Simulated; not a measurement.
# I4S8Cu4, PBE: a self-consistent calculation at fixed positions

Program: an electronic-structure code (development build), plane waves with its own PAW datasets. The cell is a known structure type with other elements put in, at an estimated volume. It was generated, and needn't be a real material.

## Input

Lengths are in Å, energies in eV and positions fractional. Keys for the starting density, mixing and convergence are left out.

```yaml
crystal:
  lattice:
    - [0.0, 11.63729201, 0.0]
    - [5.81864601, 0.0, 0.0]
    - [2.9093235, 2.9093235, -5.82437061]
  atoms:
    - { symbol: I, position: [0.25, 0.5, 0.0] }
    - { symbol: I, position: [0.75, 0.5, 0.0] }
    - { symbol: I, position: [0.125, 0.75, 0.5] }
    - { symbol: I, position: [0.625, 0.75, 0.5] }
    - { symbol: S, position: [0.1875, 0.315, 0.75] }
    - { symbol: S, position: [0.6875, 0.315, 0.75] }
    - { symbol: S, position: [0.3425, 0.125, 0.25] }
    - { symbol: S, position: [0.8425, 0.125, 0.25] }
    - { symbol: S, position: [0.4375, 0.935, 0.75] }
    - { symbol: S, position: [0.9375, 0.935, 0.75] }
    - { symbol: S, position: [0.0325, 0.625, 0.25] }
    - { symbol: S, position: [0.5325, 0.625, 0.25] }
    - { symbol: Cu, position: [0.0, 0.0, 0.0] }
    - { symbol: Cu, position: [0.5, 0.0, 0.0] }
    - { symbol: Cu, position: [0.375, 0.25, 0.5] }
    - { symbol: Cu, position: [0.875, 0.25, 0.5] }
kpoints:
  mp_grid: { grid: [2, 4, 3], shift: [0.0, 0.0, 0.0] }
magnetization:
  spin_polarized: false
scf:
  occupations: { method: fermi_dirac }
hamiltonian:
  pseudopotentials: { kind: paw }
  xc: pbe
basis:
  ecutwfc: 420
```

## Result

- Free energy: -63761.4535 eV per cell, -3985.0908 eV per atom (its zero depends on the PAW datasets)
- Energy extrapolated to zero smearing: -63761.2122 eV per cell
- Valence electrons: 192
- k-points at the start of the run: 14
- Spin: not polarised

Electrons near each atom are the smooth valence density's integral over a sphere (radii in Å: I 1.40, S 1.32, Cu 1.40). The spheres may overlap, only waves up to 11 Å⁻¹ are summed, and the values aren't ionic charges.

| Atom | Electrons |
|---|---|
| I 1 | 14.89 |
| I 2 | 14.89 |
| I 3 | 14.89 |
| I 4 | 14.89 |
| S 5 | 5.22 |
| S 6 | 5.22 |
| S 7 | 5.22 |
| S 8 | 5.22 |
| S 9 | 5.22 |
| S 10 | 5.22 |
| S 11 | 5.22 |
| S 12 | 5.22 |
| Cu 13 | 18.57 |
| Cu 14 | 18.57 |
| Cu 15 | 18.57 |
| Cu 16 | 18.57 |

Long-wave Fourier components of the smooth valence density, as its integral over the cell times exp(-iG·r), in electrons:

| h k l | d, Å | Re | Im |
|---|---|---|---|
| 2 0 1 | 5.205 | 11.4 | -11.4 |
| 0 1 0 | 5.205 | 11.4 | -11.4 |
| 0 1 1 | 5.205 | 11.4 | 11.4 |
| 2 0 0 | 5.205 | 11.4 | 11.4 |
| 2 -1 1 | 3.361 | 105 | 22.8 |
| 2 1 2 | 3.361 | 105 | -22.8 |
| 2 -1 -1 | 3.361 | 105 | -22.8 |
| 2 1 0 | 3.361 | 105 | 22.8 |
| 2 0 2 | 3.230 | 5.73 | 5.73 |
| 0 1 2 | 3.230 | 5.73 | -5.73 |
| 0 1 -1 | 3.230 | 5.73 | 5.73 |
| 2 0 -1 | 3.230 | 5.73 | -5.73 |
| 0 0 2 | 2.912 | 76.8 | 0.00 |
| 0 2 1 | 2.909 | 79.4 | 0.00 |

This state isn't known to be the ground state.
